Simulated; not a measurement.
# Ta4O10, a composed functional: a self-consistent calculation at fixed positions

Program: an electronic-structure code (development build), plane waves with its own PAW datasets. The cell is strained, with displaced atoms. It was generated, and needn't be a real material.

## Input

Lengths are in Å, energies in eV and positions fractional. Keys for the starting density, mixing and convergence are left out.

```yaml
crystal:
  lattice:
    - [6.54198474, 2.48511727, -0.00105812]
    - [6.54118055, -2.48299893, -0.00027072]
    - [1.3942368, 0.00109473, -5.48223003]
  atoms:
    - { symbol: Ta, position: [0.38232972, 0.89508448, 0.73299929] }
    - { symbol: Ta, position: [0.10175601, 0.6141864, 0.76762795] }
    - { symbol: Ta, position: [0.60776188, 0.10228351, 0.26103637] }
    - { symbol: Ta, position: [0.88146606, 0.39744403, 0.2335137] }
    - { symbol: O, position: [0.10096362, 0.90381398, 0.75514625] }
    - { symbol: O, position: [0.90261219, 0.09080577, 0.25207949] }
    - { symbol: O, position: [0.43129182, 0.3443568, 0.00016673] }
    - { symbol: O, position: [0.66760578, 0.55402465, 0.49103037] }
    - { symbol: O, position: [0.56429437, 0.65382478, 0.99444726] }
    - { symbol: O, position: [0.33985472, 0.44979555, 0.51584405] }
    - { symbol: O, position: [0.73871997, 0.8553562, 0.65490754] }
    - { symbol: O, position: [0.13563798, 0.26740367, 0.85042336] }
    - { symbol: O, position: [0.2517768, 0.14513308, 0.36326293] }
    - { symbol: O, position: [0.8765709, 0.71856674, 0.15606624] }
kpoints:
  mp_grid: { grid: [4, 4, 4], shift: [0.0, 0.0, 0.5] }
magnetization:
  spin_polarized: false
scf:
  occupations: { method: cold, width: 0.0269 }
  lower_state_search: "off"
hamiltonian:
  pseudopotentials: { kind: paw }
  xc: { exchange: r2scan, correlation: pbesol }
basis:
  ecutwfc: 500
```

## Result

- Free energy: -45541.5210 eV per cell, -3252.9658 eV per atom (its zero depends on the PAW datasets)
- Energy extrapolated to zero smearing: -45541.5210 eV per cell
- Valence electrons: 112
- k-points at the start of the run: 32
- Spin: not polarised

Electrons near each atom are the smooth valence density's integral over a sphere (radii in Å: Ta 1.40, O 0.95). The spheres may overlap, only waves up to 11 Å⁻¹ are summed, and the values aren't ionic charges.

| Atom | Electrons |
|---|---|
| Ta 1 | 11.87 |
| Ta 2 | 12.11 |
| Ta 3 | 11.68 |
| Ta 4 | 12.08 |
| O 5 | 5.81 |
| O 6 | 5.75 |
| O 7 | 5.88 |
| O 8 | 5.96 |
| O 9 | 5.88 |
| O 10 | 5.90 |
| O 11 | 5.83 |
| O 12 | 5.81 |
| O 13 | 5.81 |
| O 14 | 5.82 |

Long-wave Fourier components of the smooth valence density, as its integral over the cell times exp(-iG·r), in electrons:

| h k l | d, Å | Re | Im |
|---|---|---|---|
| 1 1 0 | 6.340 | -11.3 | -0.55 |
| 0 0 1 | 5.482 | 0.14 | 0.67 |
| 1 1 1 | 4.769 | -0.30 | 1.01 |
| 1 0 0 | 4.626 | 0.56 | -0.12 |
| 0 1 0 | 4.625 | -2.00 | 0.78 |
| 1 1 -1 | 3.718 | 0.18 | 0.58 |
| 1 0 1 | 3.704 | 26.8 | -0.03 |
| 0 1 1 | 3.703 | -25.6 | 0.49 |
| 0 1 -1 | 3.389 | 18.3 | -0.40 |
| 1 0 -1 | 3.388 | -20.5 | 0.14 |
| 2 1 0 | 3.220 | 2.13 | -0.37 |
| 1 2 0 | 3.219 | 2.13 | 0.24 |
| 2 2 0 | 3.170 | -26.2 | -0.79 |
| 2 2 1 | 3.095 | -0.39 | -1.53 |

This state isn't known to be the ground state.
